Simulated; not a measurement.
# Ru4S8, a composed functional: a self-consistent calculation at fixed positions

Program: an electronic-structure code (development build), plane waves with its own PAW datasets. The cell is strained, with displaced atoms. It was generated, and needn't be a real material.

## Input

Lengths are in Å, energies in eV and positions fractional. Keys for the starting density, mixing and convergence are left out.

```yaml
crystal:
  lattice:
    - [5.729497, 0.097545, -0.002743]
    - [0.097545, 5.65104, 0.026476]
    - [-0.002743, 0.026476, 5.706227]
  atoms:
    - { symbol: Ru, position: [0.984684, 0.939516, 0.002964] }
    - { symbol: Ru, position: [0.536652, 0.947656, 0.474914] }
    - { symbol: Ru, position: [0.556275, 0.515681, 0.021536] }
    - { symbol: Ru, position: [0.035946, 0.505525, 0.50835] }
    - { symbol: S, position: [0.35766, 0.347945, 0.410104] }
    - { symbol: S, position: [0.148576, 0.561395, 0.856022] }
    - { symbol: S, position: [0.882706, 0.135715, 0.632931] }
    - { symbol: S, position: [0.586914, 0.887134, 0.108485] }
    - { symbol: S, position: [0.667084, 0.594289, 0.591347] }
    - { symbol: S, position: [0.864454, 0.410732, 0.124468] }
    - { symbol: S, position: [0.110811, 0.880141, 0.340602] }
    - { symbol: S, position: [0.348389, 0.15873, 0.842918] }
kpoints:
  mp_grid: { grid: [3, 3, 3], shift: [0.0, 0.5, 0.5] }
magnetization:
  spin_polarized: false
scf:
  occupations: { method: gaussian, width: 0.0131 }
  lower_state_search: "off"
hamiltonian:
  pseudopotentials: { kind: paw }
  xc: { exchange: r2scan, correlation: pbe }
basis:
  ecutwfc: 500
```

## Result

- Free energy: -30807.6187 eV per cell, -2567.3016 eV per atom (its zero depends on the PAW datasets)
- Energy extrapolated to zero smearing: -30807.6181 eV per cell
- Valence electrons: 112
- k-points at the start of the run: 14
- Spin: not polarised

Electrons near each atom are the smooth valence density's integral over a sphere (radii in Å: Ru 1.40, S 1.32). The spheres may overlap, only waves up to 11 Å⁻¹ are summed, and the values aren't ionic charges.

| Atom | Electrons |
|---|---|
| Ru 1 | 15.40 |
| Ru 2 | 15.47 |
| Ru 3 | 15.77 |
| Ru 4 | 16.00 |
| S 5 | 5.62 |
| S 6 | 5.71 |
| S 7 | 5.43 |
| S 8 | 5.83 |
| S 9 | 5.68 |
| S 10 | 5.98 |
| S 11 | 5.69 |
| S 12 | 5.32 |

Long-wave Fourier components of the smooth valence density, as its integral over the cell times exp(-iG·r), in electrons:

| h k l | d, Å | Re | Im |
|---|---|---|---|
| 1 0 0 | 5.727 | 1.77 | 5.08 |
| 0 0 1 | 5.706 | -1.09 | -2.66 |
| 0 1 0 | 5.648 | -3.88 | 8.21 |
| 1 1 0 | 4.092 | -4.90 | 1.30 |
| 1 0 -1 | 4.045 | -1.84 | 0.70 |
| 1 0 1 | 4.040 | 2.33 | 8.37 |
| 0 1 1 | 4.033 | 4.29 | -0.31 |
| 0 1 -1 | 3.996 | -3.63 | 4.84 |
| 1 -1 0 | 3.954 | 2.14 | 1.31 |
| 1 1 1 | 3.335 | 29.7 | -3.11 |
| 1 1 -1 | 3.316 | 33.6 | -0.68 |
| 1 -1 -1 | 3.261 | 31.6 | -11.4 |
| 1 -1 1 | 3.239 | 28.8 | -10.9 |
| 2 0 0 | 2.864 | 30.8 | -12.0 |

This state isn't known to be the ground state.
